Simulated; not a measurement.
# MgCu, a composed functional: a self-consistent calculation at fixed positions

Program: an electronic-structure code (development build), plane waves with its own PAW datasets. The cell is a known structure type with other elements put in, at an estimated volume. It was generated, and needn't be a real material.

## Input

Lengths are in Å, energies in eV and positions fractional. Keys for the starting density, mixing and convergence are left out.

```yaml
crystal:
  lattice:
    - [0.0, 2.38824523, 2.38824523]
    - [2.38824523, 0.0, 2.38824523]
    - [2.38824523, 2.38824523, 0.0]
  atoms:
    - { symbol: Mg, position: [0.0, 0.0, 0.0] }
    - { symbol: Cu, position: [0.5, 0.5, 0.5] }
kpoints:
  mp_grid: { grid: [6, 6, 6], shift: [0.0, 0.0, 0.0] }
magnetization:
  spin_polarized: false
scf:
  occupations: { method: fermi_dirac, width: 0.0621 }
  lower_state_search: "off"
hamiltonian:
  pseudopotentials: { kind: paw }
  xc: { exchange: { b88: 0.4, rpw86: 0.6 }, correlation: vwn5 }
basis:
  ecutwfc: 420
```

## Result

- Free energy: -8619.8303 eV per cell, -4309.9151 eV per atom (its zero depends on the PAW datasets)
- Energy extrapolated to zero smearing: -8619.8259 eV per cell
- Valence electrons: 29
- k-points at the start of the run: 16
- Spin: not polarised

Electrons near each atom are the smooth valence density's integral over a sphere (radii in Å: Mg 1.40, Cu 1.40). The spheres may overlap, only waves up to 11 Å⁻¹ are summed, and the values aren't ionic charges.

| Atom | Electrons |
|---|---|
| Mg 1 | 9.49 |
| Cu 2 | 18.79 |

Long-wave Fourier components of the smooth valence density, as its integral over the cell times exp(-iG·r), in electrons:

| h k l | d, Å | Re | Im |
|---|---|---|---|
| 0 0 1 | 2.758 | -7.19 | 0.00 |
| 0 1 0 | 2.758 | -7.19 | 0.00 |
| 1 0 0 | 2.758 | -7.19 | 0.00 |
| 1 1 1 | 2.758 | -7.19 | 0.00 |
| 0 1 1 | 2.388 | 19.2 | 0.00 |
| 1 0 1 | 2.388 | 19.2 | 0.00 |
| 1 1 0 | 2.388 | 19.2 | 0.00 |
| 0 1 -1 | 1.689 | 14.9 | 0.00 |
| 1 0 -1 | 1.689 | 14.9 | 0.00 |
| 1 1 2 | 1.689 | 14.9 | 0.00 |
| 1 -1 0 | 1.689 | 14.9 | 0.00 |
| 1 2 1 | 1.689 | 14.9 | 0.00 |
| 2 1 1 | 1.689 | 14.9 | 0.00 |
| 0 1 2 | 1.440 | -3.78 | 0.00 |

This state isn't known to be the ground state.
